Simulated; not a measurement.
# BeRh3, r2SCAN: a self-consistent calculation at fixed positions

Program: an electronic-structure code (development build), plane waves with its own PAW datasets. The cell is a known structure type with other elements put in, at an estimated volume. It was generated, and needn't be a real material.

## Input

Lengths are in Å, energies in eV and positions fractional. Keys for the starting density, mixing and convergence are left out.

```yaml
crystal:
  lattice:
    - [3.642324, 0.0, 0.0]
    - [0.0, 3.642324, 0.0]
    - [0.0, 0.0, 3.642324]
  atoms:
    - { symbol: Be, position: [0.0, 0.0, 0.0] }
    - { symbol: Rh, position: [0.0, 0.5, 0.5] }
    - { symbol: Rh, position: [0.5, 0.0, 0.5] }
    - { symbol: Rh, position: [0.5, 0.5, 0.0] }
kpoints:
  mp_grid: { grid: [5, 5, 5], shift: [0.5, 0.5, 0.5] }
magnetization:
  spin_polarized: false
scf:
  occupations: { method: fermi_dirac }
  lower_state_search: "off"
hamiltonian:
  pseudopotentials: { kind: paw }
  xc: r2scan
basis:
  ecutwfc: 500
```

## Result

- Free energy: -19339.4950 eV per cell, -4834.8737 eV per atom (its zero depends on the PAW datasets)
- Energy extrapolated to zero smearing: -19339.4484 eV per cell
- Valence electrons: 53
- k-points at the start of the run: 10
- Spin: not polarised

Electrons near each atom are the smooth valence density's integral over a sphere (radii in Å: Be 1.31, Rh 1.40). The spheres may overlap, only waves up to 11 Å⁻¹ are summed, and the values aren't ionic charges.

| Atom | Electrons |
|---|---|
| Be 1 | 2.07 |
| Rh 2 | 16.67 |
| Rh 3 | 16.67 |
| Rh 4 | 16.67 |

Long-wave Fourier components of the smooth valence density, as its integral over the cell times exp(-iG·r), in electrons:

| h k l | d, Å | Re | Im |
|---|---|---|---|
| 0 0 1 | 3.642 | -11.4 | 0.00 |
| 0 1 0 | 3.642 | -11.4 | 0.00 |
| 1 0 0 | 3.642 | -11.4 | 0.00 |
| 0 1 1 | 2.575 | -8.95 | 0.00 |
| 0 1 -1 | 2.575 | -8.95 | 0.00 |
| 1 0 1 | 2.575 | -8.95 | 0.00 |
| 1 0 -1 | 2.575 | -8.95 | 0.00 |
| 1 1 0 | 2.575 | -8.95 | 0.00 |
| 1 -1 0 | 2.575 | -8.95 | 0.00 |
| 1 1 1 | 2.103 | 21.6 | 0.00 |
| 1 1 -1 | 2.103 | 21.6 | 0.00 |
| 1 -1 1 | 2.103 | 21.6 | 0.00 |
| 1 -1 -1 | 2.103 | 21.6 | 0.00 |
| 0 0 2 | 1.821 | 17.0 | 0.00 |

This state isn't known to be the ground state.
